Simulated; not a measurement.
# Te16Mg8, a composed functional: a self-consistent calculation at fixed positions

Program: an electronic-structure code (development build), plane waves with its own PAW datasets. The cell is a crystal's, with a point defect. It was generated, and needn't be a real material.

## Input

Lengths are in Å, energies in eV and positions fractional. Keys for the starting density, mixing and convergence are left out.

```yaml
crystal:
  lattice:
    - [13.326847, 0.109209, 0.122104]
    - [0.054604, 7.010338, -0.012188]
    - [0.061052, -0.012188, 6.954776]
  atoms:
    - { symbol: Te, position: [0.026214, 0.998385, 0.019411] }
    - { symbol: Mg, position: [0.490234, 0.063653, 0.012018] }
    - { symbol: Mg, position: [0.275823, 0.030517, 0.502982] }
    - { symbol: Mg, position: [0.764222, 0.014404, 0.466666] }
    - { symbol: Mg, position: [0.241778, 0.524023, 0.920074] }
    - { symbol: Mg, position: [0.744675, 0.50016, 0.992888] }
    - { symbol: Mg, position: [0.011521, 0.5097, 0.535874] }
    - { symbol: Mg, position: [0.529672, 0.501318, 0.454872] }
    - { symbol: Mg, position: [0.183317, 0.458334, 0.402833] }
    - { symbol: Te, position: [0.699197, 0.415492, 0.405489] }
    - { symbol: Te, position: [0.07418, 0.635756, 0.860614] }
    - { symbol: Te, position: [0.544802, 0.639671, 0.9289] }
    - { symbol: Te, position: [0.472988, 0.088096, 0.580034] }
    - { symbol: Te, position: [0.937681, 0.100175, 0.613715] }
    - { symbol: Te, position: [0.2991, 0.84649, 0.099817] }
    - { symbol: Te, position: [0.789183, 0.867021, 0.165929] }
    - { symbol: Te, position: [0.29753, 0.647926, 0.648976] }
    - { symbol: Te, position: [0.798374, 0.626175, 0.570856] }
    - { symbol: Te, position: [0.441386, 0.355614, 0.060046] }
    - { symbol: Te, position: [0.958192, 0.414148, 0.126928] }
    - { symbol: Te, position: [0.048652, 0.886158, 0.357531] }
    - { symbol: Te, position: [0.555206, 0.908399, 0.378687] }
    - { symbol: Te, position: [0.216016, 0.104005, 0.900881] }
    - { symbol: Te, position: [0.69539, 0.138751, 0.885929] }
kpoints:
  mp_grid: { grid: [2, 3, 3], shift: [0.0, 0.0, 0.0] }
magnetization:
  spin_polarized: false
scf:
  occupations: { method: fermi_dirac, width: 0.0163 }
  lower_state_search: "off"
hamiltonian:
  pseudopotentials: { kind: paw }
  xc:
    exchange: { pbe: { weight: 1.0, kappa: 1.074, mu: 0.1252 } }
    correlation: pbesol
basis:
  ecutwfc: 420
```

## Result

- Free energy: -125771.9380 eV per cell, -5240.4974 eV per atom (its zero depends on the PAW datasets)
- Energy extrapolated to zero smearing: -125771.9323 eV per cell
- Valence electrons: 336
- k-points at the start of the run: 10
- Spin: not polarised

Electrons near each atom are the smooth valence density's integral over a sphere (radii in Å: Te 1.40, Mg 1.40). The spheres may overlap, only waves up to 11 Å⁻¹ are summed, and the values aren't ionic charges.

| Atom | Electrons |
|---|---|
| Te 1 | 14.21 |
| Mg 2 | 9.38 |
| Mg 3 | 8.86 |
| Mg 4 | 9.29 |
| Mg 5 | 9.63 |
| Mg 6 | 8.89 |
| Mg 7 | 9.05 |
| Mg 8 | 9.01 |
| Mg 9 | 8.93 |
| Te 10 | 14.56 |
| Te 11 | 14.30 |
| Te 12 | 14.17 |
| Te 13 | 14.66 |
| Te 14 | 14.19 |
| Te 15 | 14.26 |
| Te 16 | 14.20 |
| Te 17 | 14.40 |
| Te 18 | 14.42 |
| Te 19 | 14.40 |
| Te 20 | 14.07 |
| Te 21 | 14.25 |
| Te 22 | 14.65 |
| Te 23 | 14.25 |
| Te 24 | 14.11 |

Long-wave Fourier components of the smooth valence density, as its integral over the cell times exp(-iG·r), in electrons:

| h k l | d, Å | Re | Im |
|---|---|---|---|
| 1 0 0 | 13.324 | 0.18 | 3.30 |
| 0 1 0 | 7.010 | 9.66 | 15.2 |
| 0 0 1 | 6.954 | 7.71 | -1.44 |
| 2 0 0 | 6.662 | 4.44 | -8.84 |
| 1 1 0 | 6.245 | 8.55 | 5.18 |
| 1 0 1 | 6.211 | 16.9 | -21.2 |
| 1 -1 0 | 6.163 | -12.4 | -14.1 |
| 1 0 -1 | 6.120 | -20.4 | -20.9 |
| 0 1 -1 | 4.946 | -7.96 | 4.04 |
| 0 1 1 | 4.928 | 5.27 | -14.9 |
| 2 1 0 | 4.868 | 14.2 | -4.16 |
| 2 0 1 | 4.854 | 3.00 | -16.3 |
| 2 -1 0 | 4.791 | 4.79 | 19.4 |
| 2 0 -1 | 4.768 | 2.89 | 5.36 |

This state isn't known to be the ground state.
